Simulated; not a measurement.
# Ni2F6, r2SCAN: a self-consistent calculation at fixed positions

Program: an electronic-structure code (development build), plane waves with its own PAW datasets. The cell is a known structure type with other elements put in, at an estimated volume. It was generated, and needn't be a real material.

## Input

Lengths are in Å, energies in eV and positions fractional. Keys for the starting density, mixing and convergence are left out.

```yaml
crystal:
  lattice:
    - [4.9183906, 0.0, 0.0]
    - [-2.4591953, 4.25945388, 0.0]
    - [-2.4591953, 1.41981763, 4.38456908]
  atoms:
    - { symbol: Ni, position: [0.0, 0.0, 0.0], spin: 2.0 }
    - { symbol: Ni, position: [0.5, 0.5, 0.5], spin: -2.0 }
    - { symbol: F, position: [0.1305, 0.25, 0.25], spin: 0.0 }
    - { symbol: F, position: [0.75, 0.6305, 0.25], spin: 0.0 }
    - { symbol: F, position: [0.3695, 0.8695, 0.25], spin: 0.0 }
    - { symbol: F, position: [0.8695, 0.75, 0.75], spin: 0.0 }
    - { symbol: F, position: [0.25, 0.3695, 0.75], spin: 0.0 }
    - { symbol: F, position: [0.6305, 0.1305, 0.75], spin: 0.0 }
kpoints:
  mp_grid: { grid: [5, 5, 4], shift: [0.5, 0.5, 0.0] }
magnetization:
  spin_polarized: true
scf:
  occupations: { method: fermi_dirac }
hamiltonian:
  pseudopotentials: { kind: paw }
  xc: r2scan
basis:
  ecutwfc: 500
```

## Result

- Free energy: -16547.1554 eV per cell, -2068.3944 eV per atom (its zero depends on the PAW datasets)
- Energy extrapolated to zero smearing: -16547.1300 eV per cell
- Valence electrons: 78
- k-points at the start of the run: 51
- Spin: collinear
- Total spin moment of the cell: about -2.0 μB

Electrons near each atom are the smooth valence density's integral over a sphere (radii in Å: Ni 1.38, F 0.96). The spheres may overlap, only waves up to 11 Å⁻¹ are summed, and the values aren't ionic charges. The spin moments are the program's own, from other spheres that don't overlap.

| Atom | Electrons | Spin moment, μB |
|---|---|---|
| Ni 1 | 18.35 | -0.96 |
| Ni 2 | 18.35 | -0.96 |
| F 3 | 6.71 | 0.00 |
| F 4 | 6.71 | 0.00 |
| F 5 | 6.71 | 0.00 |
| F 6 | 6.71 | 0.00 |
| F 7 | 6.71 | 0.00 |
| F 8 | 6.71 | 0.00 |

Long-wave Fourier components of the smooth valence density, as its integral over the cell times exp(-iG·r), in electrons:

| h k l | d, Å | Re | Im |
|---|---|---|---|
| 0 1 1 | 3.575 | 33.8 | 0.00 |
| 1 -1 0 | 3.575 | 33.8 | 0.00 |
| 1 0 -1 | 3.575 | 33.8 | 0.00 |
| 0 1 -1 | 2.603 | 20.1 | 0.00 |
| 1 0 1 | 2.603 | 20.1 | 0.00 |
| 1 -1 -2 | 2.603 | 20.1 | 0.00 |
| 1 1 0 | 2.459 | 10.6 | 0.00 |
| 1 -2 -1 | 2.459 | 10.6 | 0.00 |
| 2 -1 -1 | 2.459 | 10.6 | 0.00 |
| 0 0 2 | 2.192 | -3.81 | 0.00 |
| 1 -2 0 | 2.145 | -20.2 | 0.00 |
| 1 1 1 | 2.145 | -20.2 | 0.00 |
| 1 1 -1 | 2.145 | 20.2 | 0.00 |
| 1 -2 -2 | 2.145 | 20.2 | 0.00 |

This state isn't known to be the ground state.
